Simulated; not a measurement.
# Te3Ni2, a composed functional: a self-consistent calculation at fixed positions

Program: an electronic-structure code (development build), plane waves with its own PAW datasets. The system is an isolated atom, molecule or cluster in a periodic box.

## Input

Lengths are in Å, energies in eV and positions fractional. Keys for the starting density, mixing and convergence are left out.

```yaml
crystal:
  lattice:
    - [14.426225, 0.0, 0.0]
    - [0.0, 14.426225, 0.0]
    - [0.0, 0.0, 14.426225]
  atoms:
    - { symbol: Te, position: [0.5, 0.5, 0.5] }
    - { symbol: Ni, position: [0.366826761, 0.576887665, 0.408757188], spin: 2 }
    - { symbol: Te, position: [0.500002663, 0.65377533, 0.317514375] }
    - { symbol: Ni, position: [0.500001332, 0.346222363, 0.408757188], spin: 2 }
    - { symbol: Te, position: [0.633177235, 0.423110028, 0.317514375] }
kpoints:
  mp_grid: { grid: [1, 1, 1], shift: [0.0, 0.0, 0.0] }
magnetization:
  spin_polarized: true
scf:
  occupations: { method: cold, width: 0.0446 }
hamiltonian:
  pseudopotentials: { kind: paw }
  xc: { exchange: r2scan, correlation: pbe }
basis:
  ecutwfc: 500
```

## Result

- Free energy: -32665.3144 eV per cell, -6533.0629 eV per atom (its zero depends on the PAW datasets)
- Energy extrapolated to zero smearing: -32665.3144 eV per cell
- Valence electrons: 84
- k-points at the start of the run: 1
- Spin: collinear
- Total spin moment of the cell: about 2.0 μB

Electrons near each atom are the smooth valence density's integral over a sphere (radii in Å: Te 1.40, Ni 1.38). The spheres may overlap, only waves up to 11 Å⁻¹ are summed, and the values aren't ionic charges. The spin moments are the program's own, from other spheres that don't overlap.

| Atom | Electrons | Spin moment, μB |
|---|---|---|
| Te 1 | 14.02 | -0.05 |
| Ni 2 | 17.03 | 1.15 |
| Te 3 | 13.94 | -0.06 |
| Ni 4 | 17.03 | 1.15 |
| Te 5 | 13.94 | -0.06 |

Long-wave Fourier components of the smooth valence density, as its integral over the cell times exp(-iG·r), in electrons:

| h k l | d, Å | Re | Im |
|---|---|---|---|
| 0 0 1 | 14.426 | -58.0 | -47.6 |
| 0 1 0 | 14.426 | -64.0 | -0.66 |
| 1 0 0 | 14.426 | -71.2 | -1.33 |
| 0 1 1 | 10.201 | 47.1 | 36.8 |
| 0 1 -1 | 10.201 | 43.9 | -30.9 |
| 1 0 1 | 10.201 | 53.3 | 45.0 |
| 1 0 -1 | 10.201 | 46.6 | -32.9 |
| 1 1 0 | 10.201 | 64.4 | 2.35 |
| 1 -1 0 | 10.201 | 41.9 | 0.33 |
| 1 1 1 | 8.329 | -50.6 | -43.9 |
| 1 1 -1 | 8.329 | -40.7 | 25.0 |
| 1 -1 1 | 8.329 | -32.2 | -19.9 |
| 1 -1 -1 | 8.329 | -30.9 | 17.4 |
| 0 0 2 | 7.213 | 9.17 | 52.3 |

A later search on this cell and these settings reached a state 14 meV per atom lower, so the state above isn't the ground state.
